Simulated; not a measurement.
# Au2, r2SCAN: a self-consistent calculation at fixed positions

Program: an electronic-structure code (development build), plane waves with its own PAW datasets. The cell is a crystal's, with a point defect. It was generated, and needn't be a real material.

## Input

Lengths are in Å, energies in eV and positions fractional. Keys for the starting density, mixing and convergence are left out.

```yaml
crystal:
  lattice:
    - [4.450324, -0.002658, -0.098666]
    - [-2.227464, 3.922064, 0.020539]
    - [-0.064498, -0.021735, 3.035063]
  atoms:
    - { symbol: Au, position: [0.217483, 0.567181, 0.413452] }
    - { symbol: Au, position: [0.655729, 0.293171, 0.706329] }
kpoints:
  mp_grid: { grid: [5, 5, 6], shift: [0.5, 0.0, 0.5] }
magnetization:
  spin_polarized: false
scf:
  occupations: { method: gaussian, width: 0.2313 }
  lower_state_search: "off"
hamiltonian:
  pseudopotentials: { kind: paw }
  xc: r2scan
basis:
  ecutwfc: 500
```

## Result

- Free energy: -26325.4636 eV per cell, -13162.7318 eV per atom (its zero depends on the PAW datasets)
- Energy extrapolated to zero smearing: -26325.4563 eV per cell
- Valence electrons: 38
- k-points at the start of the run: 75
- Spin: not polarised

Electrons near each atom are the smooth valence density's integral over a sphere (radii in Å: Au 1.40). The spheres may overlap, only waves up to 11 Å⁻¹ are summed, and the values aren't ionic charges.

| Atom | Electrons |
|---|---|
| Au 1 | 17.83 |
| Au 2 | 17.83 |

Long-wave Fourier components of the smooth valence density, as its integral over the cell times exp(-iG·r), in electrons:

| h k l | d, Å | Re | Im |
|---|---|---|---|
| 0 1 0 | 3.920 | -16.7 | -7.83 |
| 1 -1 0 | 3.871 | -17.4 | 0.70 |
| 1 0 0 | 3.866 | -4.92 | -2.07 |
| 0 0 1 | 3.033 | -13.4 | 5.28 |
| 1 0 -1 | 2.440 | 12.1 | 11.9 |
| 1 -1 -1 | 2.424 | -4.36 | -1.52 |
| 0 1 -1 | 2.416 | -2.61 | -2.77 |
| 0 1 1 | 2.382 | 18.3 | 1.14 |
| 1 -1 1 | 2.353 | 16.5 | -7.30 |
| 1 0 1 | 2.336 | -11.9 | -0.26 |
| 1 -2 0 | 2.255 | 15.1 | -7.85 |
| 1 1 0 | 2.252 | 9.95 | 11.0 |
| 2 -1 0 | 2.224 | 14.0 | 5.24 |
| 0 2 0 | 1.960 | -1.25 | -1.51 |

This state isn't known to be the ground state.
